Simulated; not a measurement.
# O2CoLi, HSE06: a self-consistent calculation at fixed positions

Program: an electronic-structure code (development build), plane waves with its own PAW datasets. The cell is a crystal's, with a point defect. It was generated, and needn't be a real material.

## Input

Lengths are in Å, energies in eV and positions fractional. Keys for the starting density, mixing and convergence are left out.

```yaml
crystal:
  lattice:
    - [1.403371, 2.465324, -0.00373]
    - [-1.409234, 2.468709, -0.010972]
    - [0.014001, -1.658799, 4.733102]
  atoms:
    - { symbol: O, position: [0.507521, 0.51769, 0.509797] }
    - { symbol: Co, position: [0.028301, 0.96228, 0.03384], spin: 3.0 }
    - { symbol: Li, position: [0.27834, 0.24972, 0.785132] }
    - { symbol: O, position: [0.683671, 0.751984, 0.253139] }
kpoints:
  mp_grid: { grid: [7, 7, 4], shift: [0, 0, 0] }
magnetization:
  spin_polarized: true
scf:
  occupations: { method: fermi_dirac }
hamiltonian:
  pseudopotentials: { kind: paw }
  xc: hse06
basis:
  ecutwfc: 420
```

## Result

- Free energy: -6454.9315 eV per cell, -1613.7329 eV per atom (its zero depends on the PAW datasets)
- Energy extrapolated to zero smearing: -6454.9279 eV per cell
- Valence electrons: 32
- k-points at the start of the run: 99
- Spin: collinear
- Total spin moment of the cell: about 2.0 μB

Electrons near each atom are the smooth valence density's integral over a sphere (radii in Å: O 0.95, Co 1.39, Li 1.40). The spheres may overlap, only waves up to 11 Å⁻¹ are summed, and the values aren't ionic charges. The spin moments are the program's own, from other spheres that don't overlap.

| Atom | Electrons | Spin moment, μB |
|---|---|---|
| O 1 | 5.41 | -0.59 |
| Co 2 | 17.19 | 2.10 |
| Li 3 | 4.45 | 0.01 |
| O 4 | 5.66 | 0.26 |

Long-wave Fourier components of the smooth valence density, as its integral over the cell times exp(-iG·r), in electrons:

| h k l | d, Å | Re | Im |
|---|---|---|---|
| 0 0 1 | 4.728 | 9.44 | -5.78 |
| 1 1 -1 | 2.433 | 8.26 | 1.56 |
| 0 1 0 | 2.407 | 7.07 | 5.04 |
| 1 0 0 | 2.406 | 5.48 | -0.04 |
| 0 0 2 | 2.364 | 8.47 | -4.22 |
| 1 1 0 | 2.326 | 9.39 | -1.10 |
| 0 1 -1 | 2.318 | 8.04 | 4.15 |
| 1 0 -1 | 2.307 | 9.34 | -1.13 |
| 1 1 -2 | 2.031 | 16.0 | 6.17 |
| 1 0 1 | 2.012 | 15.8 | -3.37 |
| 0 1 1 | 2.006 | 16.9 | -0.67 |
| 0 1 -2 | 1.859 | 3.89 | 4.12 |
| 1 1 1 | 1.856 | 4.85 | 0.33 |
| 1 0 -2 | 1.849 | 6.96 | 0.92 |

This state isn't known to be the ground state. A hybrid can settle in a wrong state on a partly filled d or f shell, so these values are doubtful.
